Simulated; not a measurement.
# Be16O16, PBE +U: a self-consistent calculation at fixed positions

Program: an electronic-structure code (development build), plane waves with its own PAW datasets. The cell is a crystal's, with a point defect. It was generated, and needn't be a real material.

## Input

Lengths are in Å, energies in eV and positions fractional. Keys for the starting density, mixing and convergence are left out.

```yaml
crystal:
  lattice:
    - [5.44788464, 0.0, 0.0]
    - [-2.72394232, 4.7180065, 0.0]
    - [0.0, 0.0, 8.79833369]
  atoms:
    - { symbol: Be, position: [0.166666667, 0.833333333, 0.0] }
    - { symbol: Be, position: [0.166666667, 0.833333333, 0.5] }
    - { symbol: Be, position: [0.191201581, 0.345600791, 0.004453087] }
    - { symbol: Be, position: [0.166666667, 0.333333333, 0.5] }
    - { symbol: Be, position: [0.654399209, 0.808798419, 0.004453087] }
    - { symbol: Be, position: [0.666666667, 0.833333333, 0.5] }
    - { symbol: Be, position: [0.654399209, 0.345600791, 0.004453087] }
    - { symbol: Be, position: [0.666666667, 0.333333333, 0.5] }
    - { symbol: Be, position: [0.333333333, 0.666666667, 0.25] }
    - { symbol: Be, position: [0.333333333, 0.666666667, 0.75] }
    - { symbol: Be, position: [0.333333333, 0.166666667, 0.25] }
    - { symbol: Be, position: [0.333333333, 0.166666667, 0.75] }
    - { symbol: Be, position: [0.833333333, 0.666666667, 0.25] }
    - { symbol: Be, position: [0.833333333, 0.666666667, 0.75] }
    - { symbol: Be, position: [0.833333333, 0.166666667, 0.25] }
    - { symbol: Be, position: [0.833333333, 0.166666667, 0.736110245] }
    - { symbol: O, position: [0.166666667, 0.833333333, 0.1895] }
    - { symbol: O, position: [0.166666667, 0.833333333, 0.6895] }
    - { symbol: O, position: [0.166666667, 0.333333333, 0.1895] }
    - { symbol: O, position: [0.166666667, 0.333333333, 0.6895] }
    - { symbol: O, position: [0.666666667, 0.833333333, 0.1895] }
    - { symbol: O, position: [0.666666667, 0.833333333, 0.6895] }
    - { symbol: O, position: [0.666666667, 0.333333333, 0.1895] }
    - { symbol: O, position: [0.666666667, 0.333333333, 0.6895] }
    - { symbol: O, position: [0.333333333, 0.666666667, 0.4395] }
    - { symbol: O, position: [0.333333333, 0.666666667, 0.9395] }
    - { symbol: O, position: [0.333333333, 0.166666667, 0.4395] }
    - { symbol: O, position: [0.333333333, 0.166666667, 0.9395] }
    - { symbol: O, position: [0.833333333, 0.666666667, 0.4395] }
    - { symbol: O, position: [0.833333333, 0.666666667, 0.9395] }
    - { symbol: O, position: [0.833333333, 0.166666667, 0.4395] }
    - { symbol: O, position: [0.833333333, 0.166666667, 0.9395], spin: 1.0 }
kpoints:
  mp_grid: { grid: [4, 4, 2], shift: [0.0, 0.0, 0.5] }
magnetization:
  spin_polarized: true
scf:
  occupations: { method: gaussian, width: 0.0261 }
hamiltonian:
  pseudopotentials: { kind: paw }
  xc: pbe
  hubbard:
    projectors: all-electron-ortho-atomic
    sites: [{ species: O, l: p, u_eff: 8.84 }]
basis:
  ecutwfc: 420
total_charge: 1
```

## Result

- Free energy: -10586.9458 eV per cell, -330.8421 eV per atom (its zero depends on the PAW datasets)
- Energy extrapolated to zero smearing: -10586.9458 eV per cell
- Valence electrons: 127
- k-points at the start of the run: 5
- Spin: collinear
- Total spin moment of the cell: about 1.0 μB

Electrons near each atom are the smooth valence density's integral over a sphere (radii in Å: Be 1.31, O 0.95). The spheres may overlap, only waves up to 11 Å⁻¹ are summed, and the values aren't ionic charges. The spin moments are the program's own, from other spheres that don't overlap.

| Atom | Electrons | Spin moment, μB |
|---|---|---|
| Be 1 | 4.16 | 0.00 |
| Be 2 | 4.17 | 0.00 |
| Be 3 | 4.22 | 0.00 |
| Be 4 | 4.17 | 0.00 |
| Be 5 | 4.22 | 0.00 |
| Be 6 | 4.17 | 0.00 |
| Be 7 | 4.22 | 0.00 |
| Be 8 | 4.17 | 0.00 |
| Be 9 | 4.17 | 0.00 |
| Be 10 | 4.17 | 0.00 |
| Be 11 | 4.17 | 0.00 |
| Be 12 | 4.17 | 0.00 |
| Be 13 | 4.17 | 0.00 |
| Be 14 | 4.17 | 0.00 |
| Be 15 | 4.16 | 0.00 |
| Be 16 | 4.09 | 0.01 |
| O 17 | 6.00 | 0.00 |
| O 18 | 6.00 | 0.00 |
| O 19 | 6.00 | 0.01 |
| O 20 | 6.00 | 0.01 |
| O 21 | 6.00 | 0.01 |
| O 22 | 6.00 | 0.01 |
| O 23 | 6.00 | 0.01 |
| O 24 | 6.00 | 0.01 |
| O 25 | 6.00 | 0.00 |
| O 26 | 6.02 | 0.00 |
| O 27 | 6.00 | 0.00 |
| O 28 | 6.02 | 0.00 |
| O 29 | 6.00 | 0.00 |
| O 30 | 6.02 | 0.00 |
| O 31 | 6.00 | 0.00 |
| O 32 | 5.59 | 0.70 |

Long-wave Fourier components of the smooth valence density, as its integral over the cell times exp(-iG·r), in electrons:

| h k l | d, Å | Re | Im |
|---|---|---|---|
| 0 0 1 | 8.798 | -0.42 | -0.25 |
| 0 1 0 | 4.718 | -0.42 | 0.49 |
| 1 0 0 | 4.718 | -0.42 | -0.49 |
| 1 -1 0 | 4.718 | 0.42 | -0.49 |
| 0 0 2 | 4.399 | -0.15 | -0.49 |
| 0 1 1 | 4.158 | -0.55 | 0.41 |
| 0 1 -1 | 4.158 | -0.29 | 0.51 |
| 1 0 1 | 4.158 | -0.29 | -0.51 |
| 1 0 -1 | 4.158 | -0.55 | -0.41 |
| 1 -1 1 | 4.158 | 0.55 | -0.41 |
| 1 -1 -1 | 4.158 | 0.29 | -0.51 |
| 0 1 2 | 3.217 | -0.51 | 0.07 |
| 0 1 -2 | 3.217 | 0.00 | 0.38 |
| 1 0 2 | 3.217 | 0.00 | -0.38 |

This state isn't known to be the ground state.
